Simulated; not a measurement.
# O6Tl6F2C2, r2SCAN: a self-consistent calculation at fixed positions

Program: an electronic-structure code (development build), plane waves with its own PAW datasets. The cell is a slab in vacuum. It was generated, and needn't be a real material.

## Input

Lengths are in Å, energies in eV and positions fractional. Keys for the starting density, mixing and convergence are left out.

```yaml
crystal:
  lattice:
    - [7.312814, 0.0, 0.0]
    - [-0.108206, 5.877531, 0.0]
    - [0.0, 0.0, 23.28417741]
  atoms:
    - { symbol: O, position: [0.044713, 0.239405, 0.63494523] }
    - { symbol: O, position: [0.844832, 0.752337, 0.53286234] }
    - { symbol: O, position: [0.223873, 0.244908, 0.38625186] }
    - { symbol: O, position: [0.095781, 0.745611, 0.48924618] }
    - { symbol: O, position: [0.469974, 0.25166, 0.44389901] }
    - { symbol: O, position: [0.848862, 0.752619, 0.42968278] }
    - { symbol: Tl, position: [0.205233, 0.24645, 0.51076628] }
    - { symbol: Tl, position: [0.108612, 0.731553, 0.36505477] }
    - { symbol: Tl, position: [0.821497, 0.246658, 0.39367481] }
    - { symbol: Tl, position: [0.49399, 0.742704, 0.48289655] }
    - { symbol: F, position: [0.439011, 0.980065, 0.58104186] }
    - { symbol: F, position: [0.43264, 0.502264, 0.58368741] }
    - { symbol: C, position: [0.39436, 0.248511, 0.39084013] }
    - { symbol: C, position: [0.923752, 0.749991, 0.48501828] }
    - { symbol: Tl, position: [0.733768, 0.242326, 0.55493894] }
    - { symbol: Tl, position: [0.142617, 0.748265, 0.6069572] }
kpoints:
  mp_grid: { grid: [3, 3, 1], shift: [0.0, 0.0, 0.0] }
magnetization:
  spin_polarized: false
scf:
  occupations: { method: fermi_dirac }
  lower_state_search: "off"
hamiltonian:
  pseudopotentials: { kind: paw }
  xc: r2scan
efield:
  axis: 3
  dipole_correction: true
  amplitude: -0.211
basis:
  ecutwfc: 500
```

## Result

- Free energy: -74277.0984 eV per cell, -4642.3187 eV per atom (its zero depends on the PAW datasets)
- Energy extrapolated to zero smearing: -74276.9550 eV per cell
- Valence electrons: 136
- k-points at the start of the run: 5
- Spin: not polarised

Electrons near each atom are the smooth valence density's integral over a sphere (radii in Å: O 0.95, Tl 1.40, F 0.96, C 1.06). The spheres may overlap, only waves up to 11 Å⁻¹ are summed, and the values aren't ionic charges.

| Atom | Electrons |
|---|---|
| O 1 | 5.23 |
| O 2 | 5.97 |
| O 3 | 5.92 |
| O 4 | 5.98 |
| O 5 | 5.80 |
| O 6 | 5.79 |
| Tl 7 | 11.10 |
| Tl 8 | 11.13 |
| Tl 9 | 11.10 |
| Tl 10 | 11.12 |
| F 11 | 6.63 |
| F 12 | 6.63 |
| C 13 | 4.93 |
| C 14 | 5.82 |
| Tl 15 | 11.07 |
| Tl 16 | 11.05 |

Long-wave Fourier components of the smooth valence density, as its integral over the cell times exp(-iG·r), in electrons:

| h k l | d, Å | Re | Im |
|---|---|---|---|
| 0 0 1 | 23.284 | -117 | -4.69 |
| 0 0 2 | 11.642 | 69.0 | 4.43 |
| 0 0 3 | 7.761 | -17.3 | 1.51 |
| 1 0 0 | 7.312 | 11.2 | -14.1 |
| 1 0 1 | 6.976 | -3.22 | 5.39 |
| 1 0 -1 | 6.976 | -8.47 | 14.2 |
| 1 0 2 | 6.192 | -10.8 | 6.55 |
| 1 0 -2 | 6.192 | -1.17 | -6.72 |
| 0 1 0 | 5.878 | -0.38 | 0.71 |
| 0 0 4 | 5.821 | -15.8 | -9.19 |
| 0 1 1 | 5.699 | -1.65 | -0.41 |
| 0 1 -1 | 5.699 | 1.91 | -2.36 |
| 1 0 3 | 5.322 | 20.2 | -13.7 |
| 1 0 -3 | 5.322 | 9.26 | -2.11 |

This state isn't known to be the ground state.
